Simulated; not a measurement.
# Li2V2Mn2O8, PBE +U: a self-consistent calculation at fixed positions

Program: an electronic-structure code (development build), plane waves with its own PAW datasets. The cell is a known structure type with other elements put in, at an estimated volume. It was generated, and needn't be a real material.

## Input

Lengths are in Å, energies in eV and positions fractional. Keys for the starting density, mixing and convergence are left out.

```yaml
crystal:
  lattice:
    - [2.87691428, 4.36318689, 0.0]
    - [2.87691428, -4.36318689, 0.0]
    - [0.0, 0.0, -6.3516717]
  atoms:
    - { symbol: Li, position: [0.6637, 0.3363, 0.75] }
    - { symbol: Li, position: [0.3363, 0.6637, 0.25] }
    - { symbol: V, position: [0.0, 0.0, 0.0], spin: 2.0 }
    - { symbol: V, position: [0.0, 0.0, 0.5], spin: 2.0 }
    - { symbol: Mn, position: [0.35663, 0.64337, 0.75], spin: 4.5 }
    - { symbol: Mn, position: [0.64337, 0.35663, 0.25], spin: 4.5 }
    - { symbol: O, position: [0.72025, 0.76075, 0.75] }
    - { symbol: O, position: [0.27975, 0.23925, 0.25] }
    - { symbol: O, position: [0.76075, 0.72025, 0.25] }
    - { symbol: O, position: [0.23925, 0.27975, 0.75] }
    - { symbol: O, position: [0.246, 0.754, 0.96772] }
    - { symbol: O, position: [0.754, 0.246, 0.46772] }
    - { symbol: O, position: [0.754, 0.246, 0.03228] }
    - { symbol: O, position: [0.246, 0.754, 0.53228] }
kpoints:
  mp_grid: { grid: [4, 4, 3], shift: [0.5, 0.5, 0.5] }
magnetization:
  spin_polarized: true
scf:
  occupations: { method: cold, width: 0.1863 }
hamiltonian:
  pseudopotentials: { kind: paw }
  xc: pbe
  hubbard:
    projectors: all-electron-ortho-atomic
    sites:
      - { species: Mn, l: d, u_eff: 6.42 }
      - { species: V, l: d, u_eff: 2.86 }
basis:
  ecutwfc: 420
```

## Result

- Free energy: -18562.7237 eV per cell, -1325.9088 eV per atom (its zero depends on the PAW datasets)
- Energy extrapolated to zero smearing: -18562.7282 eV per cell
- Valence electrons: 110
- k-points at the start of the run: 24 (the crystal's symmetry wasn't imposed)
- Spin: collinear
- Total spin moment of the cell: about 10.0 μB

Electrons near each atom are the smooth valence density's integral over a sphere (radii in Å: Li 1.40, V 1.40, Mn 1.40, O 0.95). The spheres may overlap, only waves up to 11 Å⁻¹ are summed, and the values aren't ionic charges. The spin moments are the program's own, from other spheres that don't overlap.

| Atom | Electrons | Spin moment, μB |
|---|---|---|
| Li 1 | 3.30 | 0.00 |
| Li 2 | 3.30 | 0.00 |
| V 3 | 11.88 | 1.82 |
| V 4 | 11.88 | 1.82 |
| Mn 5 | 16.85 | 2.53 |
| Mn 6 | 16.85 | 2.53 |
| O 7 | 5.73 | -0.12 |
| O 8 | 5.73 | -0.12 |
| O 9 | 5.75 | -0.04 |
| O 10 | 5.75 | -0.04 |
| O 11 | 5.74 | -0.13 |
| O 12 | 5.74 | -0.13 |
| O 13 | 5.74 | -0.13 |
| O 14 | 5.74 | -0.13 |

Long-wave Fourier components of the smooth valence density, as its integral over the cell times exp(-iG·r), in electrons:

| h k l | d, Å | Re | Im |
|---|---|---|---|
| 0 1 0 | 4.804 | 2.29 | 0.00 |
| 1 0 0 | 4.804 | 2.21 | 0.00 |
| 1 -1 0 | 4.363 | 11.7 | 0.00 |
| 0 1 1 | 3.831 | -18.6 | 0.00 |
| 0 1 -1 | 3.831 | 18.6 | 0.00 |
| 1 0 1 | 3.831 | 18.7 | 0.00 |
| 1 0 -1 | 3.831 | -18.7 | 0.00 |
| 1 -1 1 | 3.596 | -22.9 | 0.00 |
| 1 -1 -1 | 3.596 | 22.9 | 0.00 |
| 0 0 2 | 3.176 | -9.31 | 0.00 |
| 1 1 0 | 2.877 | 39.4 | 0.00 |
| 0 1 2 | 2.649 | 29.8 | 0.00 |
| 0 1 -2 | 2.649 | 29.8 | 0.00 |
| 1 0 2 | 2.649 | 29.8 | 0.00 |

This state isn't known to be the ground state.
